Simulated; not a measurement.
# I4Cd8As11Sb, BLYP: a self-consistent calculation at fixed positions

Program: an electronic-structure code (development build), plane waves with its own PAW datasets. The cell is a crystal's, with a point defect. It was generated, and needn't be a real material.

## Input

Lengths are in Å, energies in eV and positions fractional. Keys for the starting density, mixing and convergence are left out.

```yaml
crystal:
  lattice:
    - [2.713722, 4.815555, 7.993715]
    - [4.286947, -4.964682, 0.048573]
    - [5.680155, 4.955521, -8.102248]
  atoms:
    - { symbol: I, position: [0.31506, 0.860751, 0.297428] }
    - { symbol: I, position: [0.826188, 0.869727, 0.793872] }
    - { symbol: I, position: [0.20795, 0.6256, 0.670775] }
    - { symbol: I, position: [0.69134, 0.615483, 0.16442] }
    - { symbol: Cd, position: [0.073576, 0.848302, 0.066757] }
    - { symbol: Cd, position: [0.567935, 0.855962, 0.581649] }
    - { symbol: Cd, position: [0.184644, 0.136278, 0.677436] }
    - { symbol: Cd, position: [0.676786, 0.128363, 0.179728] }
    - { symbol: Cd, position: [0.354162, 0.340039, 0.27179] }
    - { symbol: Cd, position: [0.856873, 0.353188, 0.780606] }
    - { symbol: Cd, position: [0.472672, 0.635851, 0.880291] }
    - { symbol: Cd, position: [0.967079, 0.635727, 0.394746] }
    - { symbol: As, position: [0.241059, 0.066721, 0.917938] }
    - { symbol: Sb, position: [0.728836, 0.074168, 0.402364] }
    - { symbol: As, position: [0.441678, 0.165379, 0.622477] }
    - { symbol: As, position: [0.951932, 0.156454, 0.125957] }
    - { symbol: As, position: [0.033644, 0.435488, 0.997151] }
    - { symbol: As, position: [0.529587, 0.437853, 0.485052] }
    - { symbol: As, position: [0.489705, 0.027202, 0.963088] }
    - { symbol: As, position: [0.991825, 0.033486, 0.464153] }
    - { symbol: As, position: [0.089231, 0.313337, 0.339167] }
    - { symbol: As, position: [0.585873, 0.316963, 0.826236] }
    - { symbol: As, position: [0.297053, 0.429916, 0.028079] }
    - { symbol: As, position: [0.786231, 0.403749, 0.532829] }
kpoints:
  mp_grid: { grid: [2, 3, 2], shift: [0.0, 0.0, 0.0] }
magnetization:
  spin_polarized: false
scf:
  occupations: { method: fermi_dirac }
  lower_state_search: "off"
hamiltonian:
  pseudopotentials: { kind: paw }
  xc: blyp
basis:
  ecutwfc: 420
```

## Result

- Free energy: -156322.4713 eV per cell, -6513.4363 eV per atom (its zero depends on the PAW datasets)
- Energy extrapolated to zero smearing: -156322.4670 eV per cell
- Valence electrons: 408
- k-points at the start of the run: 8
- Spin: not polarised

Electrons near each atom are the smooth valence density's integral over a sphere (radii in Å: I 1.40, Cd 1.40, As 1.40, Sb 1.40). The spheres may overlap, only waves up to 11 Å⁻¹ are summed, and the values aren't ionic charges.

| Atom | Electrons |
|---|---|
| I 1 | 15.11 |
| I 2 | 15.10 |
| I 3 | 15.11 |
| I 4 | 15.10 |
| Cd 5 | 18.69 |
| Cd 6 | 18.67 |
| Cd 7 | 18.74 |
| Cd 8 | 18.86 |
| Cd 9 | 18.72 |
| Cd 10 | 18.72 |
| Cd 11 | 18.71 |
| Cd 12 | 18.67 |
| As 13 | 14.06 |
| Sb 14 | 13.38 |
| As 15 | 14.10 |
| As 16 | 14.05 |
| As 17 | 14.09 |
| As 18 | 14.07 |
| As 19 | 14.07 |
| As 20 | 14.14 |
| As 21 | 14.02 |
| As 22 | 14.04 |
| As 23 | 13.99 |
| As 24 | 14.14 |

Long-wave Fourier components of the smooth valence density, as its integral over the cell times exp(-iG·r), in electrons:

| h k l | d, Å | Re | Im |
|---|---|---|---|
| 0 0 1 | 10.735 | 0.48 | 1.75 |
| 1 0 0 | 9.262 | -3.48 | -3.32 |
| 1 0 -1 | 8.046 | -1.24 | 1.53 |
| 0 1 0 | 6.435 | 5.52 | -45.3 |
| 1 0 1 | 6.297 | 1.62 | -41.4 |
| 1 -1 0 | 5.843 | -0.29 | -1.48 |
| 0 1 -1 | 5.660 | 2.73 | 4.07 |
| 0 1 1 | 5.388 | -2.64 | 2.05 |
| 1 -1 -1 | 5.369 | -4.72 | 8.23 |
| 0 0 2 | 5.367 | 4.42 | 5.26 |
| 1 0 -2 | 5.227 | 6.85 | -5.41 |
| 1 -1 1 | 4.924 | 13.4 | 3.57 |
| 1 1 0 | 4.861 | 2.10 | -0.91 |
| 1 1 -1 | 4.740 | -20.2 | 4.16 |

This state isn't known to be the ground state.
